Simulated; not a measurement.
# KSe2Cu2, PBE: a self-consistent calculation at fixed positions

Program: an electronic-structure code (development build), plane waves with its own PAW datasets. The cell is a known structure type with other elements put in, then strained and with its atoms displaced. It was generated, and needn't be a real material.

## Input

Lengths are in Å, energies in eV and positions fractional. Keys for the starting density, mixing and convergence are left out.

```yaml
crystal:
  lattice:
    - [0.179363, 4.033349, -0.043193]
    - [4.099863, 0.179363, -0.039634]
    - [2.204291, 2.176841, -6.630807]
  atoms:
    - { symbol: K, position: [0.024432, 0.033915, 0.991378] }
    - { symbol: Se, position: [0.36507, 0.323533, 0.274817] }
    - { symbol: Se, position: [0.656182, 0.603878, 0.728416] }
    - { symbol: Cu, position: [0.730945, 0.25744, 0.53781] }
    - { symbol: Cu, position: [0.253852, 0.717647, 0.509482] }
kpoints:
  mp_grid: { grid: [5, 5, 3], shift: [0.5, 0.0, 0.5] }
magnetization:
  spin_polarized: false
scf:
  occupations: { method: fermi_dirac }
  lower_state_search: "off"
hamiltonian:
  pseudopotentials: { kind: paw }
  xc: pbe
basis:
  ecutwfc: 420
```

## Result

- Free energy: -25728.5833 eV per cell, -5145.7167 eV per atom (its zero depends on the PAW datasets)
- Energy extrapolated to zero smearing: -25728.5303 eV per cell
- Valence electrons: 79
- k-points at the start of the run: 38
- Spin: not polarised

Electrons near each atom are the smooth valence density's integral over a sphere (radii in Å: K 1.40, Se 1.40, Cu 1.40). The spheres may overlap, only waves up to 11 Å⁻¹ are summed, and the values aren't ionic charges.

| Atom | Electrons |
|---|---|
| K 1 | 7.87 |
| Se 2 | 15.00 |
| Se 3 | 15.21 |
| Cu 4 | 18.58 |
| Cu 5 | 18.52 |

Long-wave Fourier components of the smooth valence density, as its integral over the cell times exp(-iG·r), in electrons:

| h k l | d, Å | Re | Im |
|---|---|---|---|
| 0 0 1 | 6.587 | -31.7 | 5.68 |
| 0 1 1 | 3.924 | -3.61 | -5.12 |
| 0 1 0 | 3.884 | -13.6 | -5.25 |
| 1 0 1 | 3.868 | -11.8 | 0.79 |
| 1 0 0 | 3.825 | -11.5 | -0.04 |
| 0 0 2 | 3.294 | 11.7 | -7.70 |
| 0 1 2 | 3.019 | 14.3 | 5.12 |
| 1 1 1 | 3.001 | -2.49 | 2.39 |
| 1 0 2 | 2.996 | 25.6 | -2.54 |
| 0 1 -1 | 2.965 | 23.7 | 3.27 |
| 1 0 -1 | 2.936 | 28.0 | -1.16 |
| 1 1 2 | 2.761 | 30.0 | -6.03 |
| 1 -1 0 | 2.748 | -3.14 | -4.87 |
| 1 1 0 | 2.702 | 27.3 | 1.10 |

This state isn't known to be the ground state.
